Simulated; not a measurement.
# F6K2Zr, PBE: a self-consistent calculation at fixed positions

Program: an electronic-structure code (development build), plane waves with its own PAW datasets. The cell is a known structure type with other elements put in, at an estimated volume. It was generated, and needn't be a real material.

## Input

Lengths are in Å, energies in eV and positions fractional. Keys for the starting density, mixing and convergence are left out.

```yaml
crystal:
  lattice:
    - [6.039563, 0.0, 0.0]
    - [-3.019781, 5.230418, 0.0]
    - [0.0, 0.0, 4.725762]
  atoms:
    - { symbol: F, position: [0.167, 0.833, 0.206] }
    - { symbol: F, position: [0.167, 0.334, 0.206] }
    - { symbol: F, position: [0.666, 0.833, 0.206] }
    - { symbol: F, position: [0.833, 0.167, 0.794] }
    - { symbol: F, position: [0.334, 0.167, 0.794] }
    - { symbol: F, position: [0.833, 0.666, 0.794] }
    - { symbol: K, position: [0.3333, 0.6667, 0.691] }
    - { symbol: K, position: [0.6667, 0.3333, 0.309] }
    - { symbol: Zr, position: [0.0, 0.0, 0.0] }
kpoints:
  mp_grid: { grid: [4, 4, 4], shift: [0.0, 0.0, 0.0] }
magnetization:
  spin_polarized: false
scf:
  occupations: { method: fermi_dirac, width: 0.0743 }
  lower_state_search: "off"
hamiltonian:
  pseudopotentials: { kind: paw }
  xc: pbe
basis:
  ecutwfc: 420
```

## Result

- Free energy: -12123.2284 eV per cell, -1347.0254 eV per atom (its zero depends on the PAW datasets)
- Energy extrapolated to zero smearing: -12123.2284 eV per cell
- Valence electrons: 72
- k-points at the start of the run: 24
- Spin: not polarised

Electrons near each atom are the smooth valence density's integral over a sphere (radii in Å: F 0.96, K 1.40, Zr 1.40). The spheres may overlap, only waves up to 11 Å⁻¹ are summed, and the values aren't ionic charges.

| Atom | Electrons |
|---|---|
| F 1 | 6.73 |
| F 2 | 6.73 |
| F 3 | 6.73 |
| F 4 | 6.73 |
| F 5 | 6.73 |
| F 6 | 6.73 |
| K 7 | 7.79 |
| K 8 | 7.79 |
| Zr 9 | 10.66 |

Long-wave Fourier components of the smooth valence density, as the integral over the cell of the density times exp(-iG·r), in electrons:

| h k l | d, Å | Re | Im |
|---|---|---|---|
| 0 1 0 | 5.230 | 8.22 | 0.00 |
| 1 0 0 | 5.230 | 8.22 | 0.00 |
| 1 -1 0 | 5.230 | 8.21 | 0.00 |
| 0 0 1 | 4.726 | 14.1 | 0.00 |
| 0 1 1 | 3.506 | 11.2 | 0.00 |
| 0 1 -1 | 3.506 | 9.74 | 0.00 |
| 1 0 1 | 3.506 | 9.74 | 0.00 |
| 1 0 -1 | 3.506 | 11.2 | 0.00 |
| 1 -1 1 | 3.506 | 11.2 | 0.00 |
| 1 -1 -1 | 3.506 | 9.74 | 0.00 |
| 1 1 0 | 3.020 | 4.91 | 0.00 |
| 1 -2 0 | 3.020 | 4.91 | 0.00 |
| 2 -1 0 | 3.020 | 4.91 | 0.00 |
| 0 2 0 | 2.615 | -14.7 | 0.00 |

This state isn't known to be the ground state.
